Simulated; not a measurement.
# F12Mn2Ni2, PBE: a self-consistent calculation at fixed positions

Program: an electronic-structure code (development build), plane waves with its own PAW datasets. The cell is a known structure type with other elements put in, at an estimated volume. It was generated, and needn't be a real material.

## Input

Lengths are in Å, energies in eV and positions fractional. Keys for the starting density, mixing and convergence are left out.

```yaml
crystal:
  lattice:
    - [2.83663519, 1.42064274, 4.02680606]
    - [-4.2715021, 8.63136657, 0.0]
    - [-2.35401629, 1.42064274, 4.02680606]
  atoms:
    - { symbol: F, position: [0.748, 0.1235, 0.123] }
    - { symbol: F, position: [0.748, 0.6235, 0.123] }
    - { symbol: F, position: [0.252, 0.3765, 0.877] }
    - { symbol: F, position: [0.252, 0.8765, 0.877] }
    - { symbol: F, position: [0.737, 0.305, 0.529] }
    - { symbol: F, position: [0.737, 0.805, 0.529] }
    - { symbol: F, position: [0.263, 0.195, 0.471] }
    - { symbol: F, position: [0.263, 0.695, 0.471] }
    - { symbol: Mn, position: [0.5, 0.25, 0.0], spin: 4.5 }
    - { symbol: Mn, position: [0.5, 0.75, 0.0], spin: 4.5 }
    - { symbol: Ni, position: [0.0, 0.0, 0.0], spin: 2.0 }
    - { symbol: Ni, position: [0.0, 0.5, 0.0], spin: 2.0 }
    - { symbol: F, position: [0.25, 0.0665, 0.114] }
    - { symbol: F, position: [0.25, 0.5665, 0.114] }
    - { symbol: F, position: [0.75, 0.4335, 0.886] }
    - { symbol: F, position: [0.75, 0.9335, 0.886] }
kpoints:
  mp_grid: { grid: [4, 3, 5], shift: [0.5, 0.0, 0.0] }
magnetization:
  spin_polarized: true
scf:
  occupations: { method: fermi_dirac, width: 0.011 }
hamiltonian:
  pseudopotentials: { kind: paw }
  xc: pbe
basis:
  ecutwfc: 420
```

## Result

- Free energy: -29177.2192 eV per cell, -1823.5762 eV per atom (its zero depends on the PAW datasets)
- Energy extrapolated to zero smearing: -29177.2192 eV per cell
- Valence electrons: 150
- k-points at the start of the run: 30
- Spin: collinear
- Total spin moment of the cell: about 10.0 μB

Electrons near each atom are the smooth valence density's integral over a sphere (radii in Å: F 0.96, Mn 1.40, Ni 1.38). The spheres may overlap, only waves up to 11 Å⁻¹ are summed, and the values aren't ionic charges. The spin moments are the program's own, from other spheres that don't overlap.

| Atom | Electrons | Spin moment, μB |
|---|---|---|
| F 1 | 6.75 | 0.07 |
| F 2 | 6.75 | 0.07 |
| F 3 | 6.75 | 0.07 |
| F 4 | 6.75 | 0.07 |
| F 5 | 6.72 | 0.09 |
| F 6 | 6.72 | 0.09 |
| F 7 | 6.72 | 0.09 |
| F 8 | 6.72 | 0.09 |
| Mn 9 | 15.95 | 2.54 |
| Mn 10 | 15.95 | 2.54 |
| Ni 11 | 18.44 | 1.47 |
| Ni 12 | 18.44 | 1.47 |
| F 13 | 6.75 | 0.06 |
| F 14 | 6.75 | 0.06 |
| F 15 | 6.75 | 0.06 |
| F 16 | 6.75 | 0.06 |

Long-wave Fourier components of the smooth valence density, as its integral over the cell times exp(-iG·r), in electrons:

| h k l | d, Å | Re | Im |
|---|---|---|---|
| 1 0 0 | 4.367 | 4.14 | 0.00 |
| 0 2 0 | 4.070 | 4.52 | 0.00 |
| 1 0 1 | 4.027 | 4.85 | 0.00 |
| 0 2 1 | 3.972 | 5.96 | 0.00 |
| 0 0 1 | 3.654 | 62.6 | 0.00 |
| 1 2 1 | 3.504 | 60.7 | 0.00 |
| 1 -2 0 | 3.502 | 60.5 | 0.00 |
| 1 2 0 | 2.634 | 37.3 | 0.00 |
| 1 -2 -1 | 2.580 | 32.4 | 0.00 |
| 2 0 1 | 2.554 | 33.2 | 0.00 |
| 1 -2 1 | 2.480 | 20.0 | 0.00 |
| 1 2 2 | 2.436 | 12.4 | 0.00 |
| 0 4 1 | 2.407 | 13.5 | 0.00 |
| 1 0 -1 | 2.276 | 10.2 | 0.00 |

This state isn't known to be the ground state.
